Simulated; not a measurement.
# Sb4Au4La2Pd6, r2SCAN: a self-consistent calculation at fixed positions

Program: an electronic-structure code (development build), plane waves with its own PAW datasets. The cell is a stack of two films. It was generated, and needn't be a real material.

## Input

Lengths are in Å, energies in eV and positions fractional. Keys for the starting density, mixing and convergence are left out.

```yaml
crystal:
  lattice:
    - [3.900802, -0.043174, -0.050937]
    - [-0.051401, 4.478882, 0.010094]
    - [-0.251207, 0.041814, 18.761424]
  atoms:
    - { symbol: Sb, position: [0.220379, 0.032595, 0.067206] }
    - { symbol: Sb, position: [0.219734, 0.553827, 0.202202] }
    - { symbol: Sb, position: [0.238752, 0.072669, 0.331176] }
    - { symbol: Sb, position: [0.228676, 0.557472, 0.465708] }
    - { symbol: Au, position: [0.716621, 0.551444, 0.067115] }
    - { symbol: Au, position: [0.727004, 0.019939, 0.19846] }
    - { symbol: Au, position: [0.722294, 0.560843, 0.333411] }
    - { symbol: Au, position: [0.718456, 0.039101, 0.464666] }
    - { symbol: La, position: [0.358966, 0.874704, 0.610898] }
    - { symbol: La, position: [0.368175, 0.880767, 0.829292] }
    - { symbol: Pd, position: [0.85372, 0.891187, 0.721692] }
    - { symbol: Pd, position: [0.846234, 0.880189, 0.933647] }
    - { symbol: Pd, position: [0.858261, 0.378892, 0.613374] }
    - { symbol: Pd, position: [0.871132, 0.394765, 0.826695] }
    - { symbol: Pd, position: [0.362809, 0.377566, 0.723354] }
    - { symbol: Pd, position: [0.34627, 0.368998, 0.935874] }
kpoints:
  mp_grid: { grid: [5, 4, 1], shift: [0.5, 0.5, 0.5] }
magnetization:
  spin_polarized: false
scf:
  occupations: { method: fermi_dirac }
  lower_state_search: "off"
hamiltonian:
  pseudopotentials: { kind: paw }
  xc: r2scan
basis:
  ecutwfc: 500
```

## Result

- Free energy: -133098.1090 eV per cell, -8318.6318 eV per atom (its zero depends on the PAW datasets)
- Energy extrapolated to zero smearing: -133098.0108 eV per cell
- Valence electrons: 266
- k-points at the start of the run: 10
- Spin: not polarised

Electrons near each atom are the smooth valence density's integral over a sphere (radii in Å: Sb 1.40, Au 1.40, La 1.40, Pd 1.40). The spheres may overlap, only waves up to 11 Å⁻¹ are summed, and the values aren't ionic charges.

| Atom | Electrons |
|---|---|
| Sb 1 | 12.97 |
| Sb 2 | 12.99 |
| Sb 3 | 12.99 |
| Sb 4 | 13.03 |
| Au 5 | 17.80 |
| Au 6 | 17.83 |
| Au 7 | 17.82 |
| Au 8 | 17.84 |
| La 9 | 8.35 |
| La 10 | 8.50 |
| Pd 11 | 17.44 |
| Pd 12 | 17.31 |
| Pd 13 | 17.31 |
| Pd 14 | 17.42 |
| Pd 15 | 17.38 |
| Pd 16 | 17.24 |

Long-wave Fourier components of the smooth valence density, as its integral over the cell times exp(-iG·r), in electrons:

| h k l | d, Å | Re | Im |
|---|---|---|---|
| 0 0 1 | 18.756 | 9.84 | 10.9 |
| 0 0 2 | 9.378 | -11.7 | 7.66 |
| 0 0 3 | 6.252 | 6.29 | -7.90 |
| 0 0 4 | 4.689 | 1.68 | 17.7 |
| 0 1 0 | 4.478 | -9.87 | -6.23 |
| 0 1 1 | 4.360 | 10.7 | -5.70 |
| 0 1 -1 | 4.352 | -13.4 | 12.5 |
| 0 1 2 | 4.047 | 3.24 | 1.07 |
| 0 1 -2 | 4.035 | 2.29 | 3.84 |
| 1 0 0 | 3.899 | 5.96 | 26.1 |
| 1 0 -1 | 3.838 | 1.61 | -12.9 |
| 1 0 1 | 3.797 | -1.71 | 7.07 |
| 0 0 5 | 3.751 | -15.2 | -2.01 |
| 0 1 3 | 3.647 | -2.36 | -0.86 |

This state isn't known to be the ground state.
